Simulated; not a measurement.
# O8La2Yb4V2, PBE: a self-consistent calculation at fixed positions

Program: an electronic-structure code (development build), plane waves with its own PAW datasets. The cell is disordered. It was generated, and needn't be a real material.

## Input

Lengths are in Å, energies in eV and positions fractional. Keys for the starting density, mixing and convergence are left out.

```yaml
crystal:
  lattice:
    - [5.998846, 0.038326, 0.615902]
    - [-0.351929, 5.768861, -0.014554]
    - [0.671382, -0.837625, 6.82727]
  atoms:
    - { symbol: O, position: [0.492216, 0.733864, 0.505128] }
    - { symbol: O, position: [0.770142, 0.709049, 0.415651] }
    - { symbol: O, position: [0.006186, 0.350191, 0.734965] }
    - { symbol: O, position: [0.584057, 0.435251, 0.681815] }
    - { symbol: O, position: [0.996795, 0.955873, 0.596182] }
    - { symbol: O, position: [0.739496, 0.455918, 0.482523] }
    - { symbol: O, position: [0.65614, 0.47338, 0.885723] }
    - { symbol: O, position: [0.362152, 0.266517, 0.955421] }
    - { symbol: La, position: [0.876646, 0.087196, 0.317445] }
    - { symbol: La, position: [0.123128, 0.573112, 0.464475] }
    - { symbol: Yb, position: [0.331954, 0.145493, 0.626736] }
    - { symbol: Yb, position: [0.580222, 0.456768, 0.214208] }
    - { symbol: V, position: [0.406624, 0.912925, 0.241305] }
    - { symbol: V, position: [0.937991, 0.694958, 0.003819] }
    - { symbol: Yb, position: [0.770158, 0.087245, 0.893258] }
    - { symbol: Yb, position: [0.391515, 0.748406, 0.845887] }
kpoints:
  mp_grid: { grid: [3, 3, 3], shift: [0.5, 0.5, 0.0] }
magnetization:
  spin_polarized: false
scf:
  occupations: { method: fermi_dirac }
  lower_state_search: "off"
hamiltonian:
  pseudopotentials: { kind: paw }
  xc: pbe
basis:
  ecutwfc: 420
```

## Result

- Free energy: -78031.4076 eV per cell, -4876.9630 eV per atom (its zero depends on the PAW datasets)
- Energy extrapolated to zero smearing: -78031.0650 eV per cell
- Valence electrons: 192
- k-points at the start of the run: 14
- Spin: not polarised

Electrons near each atom are the smooth valence density's integral over a sphere (radii in Å: O 0.95, La 1.40, Yb 1.40, V 1.40). The spheres may overlap, only waves up to 11 Å⁻¹ are summed, and the values aren't ionic charges.

| Atom | Electrons |
|---|---|
| O 1 | 5.67 |
| O 2 | 5.69 |
| O 3 | 5.62 |
| O 4 | 5.73 |
| O 5 | 5.66 |
| O 6 | 5.78 |
| O 7 | 5.67 |
| O 8 | 5.48 |
| La 9 | 8.49 |
| La 10 | 8.52 |
| Yb 11 | 22.33 |
| Yb 12 | 22.47 |
| V 13 | 12.06 |
| V 14 | 11.97 |
| Yb 15 | 22.29 |
| Yb 16 | 22.31 |

Long-wave Fourier components of the smooth valence density, as its integral over the cell times exp(-iG·r), in electrons:

| h k l | d, Å | Re | Im |
|---|---|---|---|
| 0 0 1 | 6.726 | 5.55 | 19.9 |
| 1 0 0 | 5.910 | -35.7 | 11.1 |
| 0 1 0 | 5.729 | -0.26 | 1.26 |
| 1 0 1 | 4.933 | 11.9 | 21.2 |
| 0 1 -1 | 4.648 | -7.66 | -10.2 |
| 1 -1 0 | 4.176 | 2.78 | -11.4 |
| 0 1 1 | 4.122 | 9.78 | 25.0 |
| 1 0 -1 | 4.070 | -20.4 | 13.8 |
| 1 1 0 | 4.053 | 20.8 | -14.8 |
| 1 -1 1 | 3.968 | -28.7 | 5.03 |
| 1 1 1 | 3.544 | 19.0 | 8.90 |
| 1 1 -1 | 3.404 | 21.1 | 20.8 |
| 0 0 2 | 3.363 | -6.89 | 15.5 |
| 1 -1 -1 | 3.238 | 3.37 | 22.9 |

This state isn't known to be the ground state.
